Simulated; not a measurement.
# Cd2In4Se8, PBE: a self-consistent calculation at fixed positions

Program: an electronic-structure code (development build), plane waves with its own PAW datasets. The cell is a known structure type with other elements put in, then strained and with its atoms displaced. It was generated, and needn't be a real material.

## Input

Lengths are in Å, energies in eV and positions fractional. Keys for the starting density, mixing and convergence are left out.

```yaml
crystal:
  lattice:
    - [0.111862, 5.99457, 5.963256]
    - [5.876875, 0.192706, 5.882412]
    - [5.969855, 6.006706, 0.099725]
  atoms:
    - { symbol: Cd, position: [0.97696, 0.02396, 0.989709] }
    - { symbol: Cd, position: [0.263534, 0.249241, 0.228335] }
    - { symbol: In, position: [0.604986, 0.636709, 0.654684] }
    - { symbol: In, position: [0.1127, 0.618039, 0.620038] }
    - { symbol: In, position: [0.635939, 0.624349, 0.113684] }
    - { symbol: In, position: [0.614791, 0.101178, 0.660694] }
    - { symbol: Se, position: [0.401054, 0.378648, 0.377405] }
    - { symbol: Se, position: [0.377596, 0.884352, 0.848408] }
    - { symbol: Se, position: [0.382748, 0.395014, 0.846734] }
    - { symbol: Se, position: [0.863062, 0.40103, 0.884464] }
    - { symbol: Se, position: [0.845265, 0.34625, 0.416744] }
    - { symbol: Se, position: [0.865913, 0.864979, 0.85012] }
    - { symbol: Se, position: [0.389987, 0.850371, 0.386088] }
    - { symbol: Se, position: [0.871649, 0.86127, 0.405516] }
kpoints:
  mp_grid: { grid: [3, 3, 3], shift: [0.5, 0.0, 0.0] }
magnetization:
  spin_polarized: false
scf:
  occupations: { method: fermi_dirac }
  lower_state_search: "off"
hamiltonian:
  pseudopotentials: { kind: paw }
  xc: pbe
basis:
  ecutwfc: 420
```

## Result

- Free energy: -82659.3444 eV per cell, -5904.2389 eV per atom (its zero depends on the PAW datasets)
- Energy extrapolated to zero smearing: -82659.3305 eV per cell
- Valence electrons: 220
- k-points at the start of the run: 14
- Spin: not polarised

Electrons near each atom are the smooth valence density's integral over a sphere (radii in Å: Cd 1.40, In 1.40, Se 1.40). The spheres may overlap, only waves up to 11 Å⁻¹ are summed, and the values aren't ionic charges.

| Atom | Electrons |
|---|---|
| Cd 1 | 18.63 |
| Cd 2 | 18.65 |
| In 3 | 11.29 |
| In 4 | 11.28 |
| In 5 | 11.27 |
| In 6 | 11.34 |
| Se 7 | 14.90 |
| Se 8 | 15.02 |
| Se 9 | 14.99 |
| Se 10 | 15.07 |
| Se 11 | 14.88 |
| Se 12 | 15.01 |
| Se 13 | 14.92 |
| Se 14 | 14.95 |

Long-wave Fourier components of the smooth valence density, as its integral over the cell times exp(-iG·r), in electrons:

| h k l | d, Å | Re | Im |
|---|---|---|---|
| 1 1 1 | 6.946 | -4.10 | -6.49 |
| 0 0 1 | 6.792 | -1.71 | 12.5 |
| 1 0 0 | 6.773 | -6.79 | 6.93 |
| 0 1 0 | 6.650 | -0.38 | 0.62 |
| 1 0 1 | 5.899 | -1.90 | 2.58 |
| 1 1 0 | 5.871 | 1.84 | 1.39 |
| 0 1 1 | 5.865 | -7.55 | -3.60 |
| 1 1 2 | 4.233 | 32.9 | 2.98 |
| 2 1 1 | 4.227 | 33.8 | -7.45 |
| 1 2 1 | 4.154 | 32.9 | 5.26 |
| 1 0 -1 | 4.144 | 32.3 | -0.66 |
| 0 1 -1 | 4.099 | 31.5 | -6.95 |
| 1 -1 0 | 4.089 | 31.1 | 2.62 |
| 2 1 2 | 3.620 | 35.7 | -25.9 |

This state isn't known to be the ground state.
